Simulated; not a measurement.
# Au7Bi4K2, PBE: a self-consistent calculation at fixed positions

Program: an electronic-structure code (development build), plane waves with its own PAW datasets. The cell is a crystal's, with a point defect. It was generated, and needn't be a real material.

## Input

Lengths are in Å, energies in eV and positions fractional. Keys for the starting density, mixing and convergence are left out.

```yaml
crystal:
  lattice:
    - [-4.613359, 4.562476, 4.123431]
    - [4.660206, -4.728465, 4.343874]
    - [4.431255, 4.546362, -4.295353]
  atoms:
    - { symbol: Au, position: [0.979148, 0.478395, 0.80404] }
    - { symbol: Au, position: [0.672314, 0.17838, 0.197327] }
    - { symbol: Au, position: [0.161979, 0.960619, 0.482447] }
    - { symbol: Au, position: [0.517767, 0.317425, 0.488364] }
    - { symbol: Au, position: [0.039298, 0.521294, 0.217083] }
    - { symbol: Au, position: [0.819939, 0.001378, 0.498855] }
    - { symbol: Au, position: [0.315013, 0.796146, 0.799902] }
    - { symbol: Bi, position: [0.65298, 0.152096, 0.793277] }
    - { symbol: Bi, position: [0.144565, 0.341495, 0.502666] }
    - { symbol: Bi, position: [0.338399, 0.858683, 0.198057] }
    - { symbol: Bi, position: [0.866922, 0.666774, 0.49432] }
    - { symbol: K, position: [0.257859, 0.264867, 0.026723] }
    - { symbol: K, position: [0.763951, 0.756301, 0.015258] }
kpoints:
  mp_grid: { grid: [3, 3, 3], shift: [0.0, 0.0, 0.0] }
magnetization:
  spin_polarized: false
scf:
  occupations: { method: fermi_dirac }
  lower_state_search: "off"
hamiltonian:
  pseudopotentials: { kind: paw }
  xc: pbe
basis:
  ecutwfc: 420
```

## Result

- Free energy: -144707.9598 eV per cell, -11131.3815 eV per atom (its zero depends on the PAW datasets)
- Energy extrapolated to zero smearing: -144707.8797 eV per cell
- Valence electrons: 211
- k-points at the start of the run: 14
- Spin: not polarised

Electrons near each atom are the smooth valence density's integral over a sphere (radii in Å: Au 1.40, Bi 1.40, K 1.40). The spheres may overlap, only waves up to 11 Å⁻¹ are summed, and the values aren't ionic charges.

| Atom | Electrons |
|---|---|
| Au 1 | 17.86 |
| Au 2 | 17.83 |
| Au 3 | 17.93 |
| Au 4 | 17.80 |
| Au 5 | 17.83 |
| Au 6 | 17.82 |
| Au 7 | 17.82 |
| Bi 8 | 12.81 |
| Bi 9 | 12.80 |
| Bi 10 | 12.87 |
| Bi 11 | 12.91 |
| K 12 | 7.84 |
| K 13 | 7.84 |

Long-wave Fourier components of the smooth valence density, as its integral over the cell times exp(-iG·r), in electrons:

| h k l | d, Å | Re | Im |
|---|---|---|---|
| 1 -1 0 | 6.561 | -52.6 | -15.2 |
| 0 1 -1 | 6.318 | -7.25 | 14.8 |
| 0 0 1 | 6.305 | -33.7 | -5.76 |
| 0 1 0 | 6.223 | 6.67 | -10.6 |
| 1 0 -1 | 6.163 | -16.1 | -3.16 |
| 1 0 0 | 6.082 | 20.2 | -0.67 |
| 1 -1 1 | 4.549 | -38.9 | 12.8 |
| 1 -1 -1 | 4.543 | -28.7 | 17.9 |
| 1 1 -1 | 4.231 | -26.2 | -17.9 |
| 1 -2 1 | 3.773 | -6.82 | -5.48 |
| 1 -2 0 | 3.751 | 4.07 | 5.88 |
| 2 -1 -1 | 3.674 | 4.42 | -14.0 |
| 0 1 -2 | 3.662 | 21.7 | -5.96 |
| 2 -1 0 | 3.659 | -5.23 | 16.4 |

This state isn't known to be the ground state.
